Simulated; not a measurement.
# Zn2CuO8As2, PBE: a self-consistent calculation at fixed positions

Program: an electronic-structure code (development build), plane waves with its own PAW datasets. The cell is a crystal's, with a point defect. It was generated, and needn't be a real material.

## Input

Lengths are in Å, energies in eV and positions fractional. Keys for the starting density, mixing and convergence are left out.

```yaml
crystal:
  lattice:
    - [5.263438, -0.065203, 0.099732]
    - [0.400647, 6.55499, -0.033649]
    - [-1.985243, -1.720115, 4.451142]
  atoms:
    - { symbol: Zn, position: [0.232223, 0.178098, 0.730014] }
    - { symbol: Zn, position: [0.765509, 0.817957, 0.278102] }
    - { symbol: Cu, position: [0.491701, 0.491301, 0.490917] }
    - { symbol: O, position: [0.85755, 0.279059, 0.138587] }
    - { symbol: As, position: [0.123609, 0.723226, 0.854117] }
    - { symbol: O, position: [0.186535, 0.337066, 0.128405] }
    - { symbol: O, position: [0.824884, 0.66049, 0.880172] }
    - { symbol: O, position: [0.91329, 0.120752, 0.331996] }
    - { symbol: O, position: [0.082141, 0.881607, 0.670441] }
    - { symbol: As, position: [0.636239, 0.152272, 0.792559] }
    - { symbol: O, position: [0.358034, 0.839601, 0.189333] }
    - { symbol: O, position: [0.730258, 0.511476, 0.291376] }
    - { symbol: O, position: [0.267419, 0.497211, 0.701725] }
kpoints:
  mp_grid: { grid: [4, 3, 4], shift: [0.0, 0.5, 0.5] }
magnetization:
  spin_polarized: false
scf:
  occupations: { method: fermi_dirac }
  lower_state_search: "off"
hamiltonian:
  pseudopotentials: { kind: paw }
  xc: pbe
total_charge: -1
basis:
  ecutwfc: 420
```

## Result

- Free energy: -27489.7906 eV per cell, -2114.5993 eV per atom (its zero depends on the PAW datasets)
- Energy extrapolated to zero smearing: -27489.6945 eV per cell
- Valence electrons: 122
- k-points at the start of the run: 24
- Spin: not polarised

Electrons near each atom are the smooth valence density's integral over a sphere (radii in Å: Zn 1.40, Cu 1.40, O 0.95, As 1.40). The spheres may overlap, only waves up to 11 Å⁻¹ are summed, and the values aren't ionic charges.

| Atom | Electrons |
|---|---|
| Zn 1 | 12.02 |
| Zn 2 | 11.65 |
| Cu 3 | 19.07 |
| O 4 | 5.69 |
| As 5 | 17.33 |
| O 6 | 5.54 |
| O 7 | 5.79 |
| O 8 | 5.59 |
| O 9 | 5.96 |
| As 10 | 15.10 |
| O 11 | 5.85 |
| O 12 | 5.59 |
| O 13 | 5.86 |

Long-wave Fourier components of the smooth valence density, as its integral over the cell times exp(-iG·r), in electrons:

| h k l | d, Å | Re | Im |
|---|---|---|---|
| 0 1 0 | 6.099 | -9.84 | 0.76 |
| 1 0 0 | 4.882 | -1.77 | -0.35 |
| 0 1 -1 | 4.480 | 5.30 | -1.03 |
| 0 0 1 | 4.477 | -4.29 | 11.4 |
| 1 0 -1 | 4.157 | -5.02 | -2.24 |
| 1 -1 0 | 4.001 | 13.9 | -5.29 |
| 1 1 -1 | 3.948 | 8.30 | -0.94 |
| 1 1 0 | 3.647 | 13.8 | 13.4 |
| 0 2 -1 | 3.108 | -55.5 | 2.22 |
| 0 1 1 | 3.105 | 15.8 | 6.98 |
| 1 -1 -1 | 3.081 | -44.2 | 7.36 |
| 0 2 0 | 3.050 | -9.30 | -6.47 |
| 1 -1 1 | 2.894 | -8.94 | -12.9 |
| 1 2 -1 | 2.837 | 25.3 | 3.74 |

This state isn't known to be the ground state.
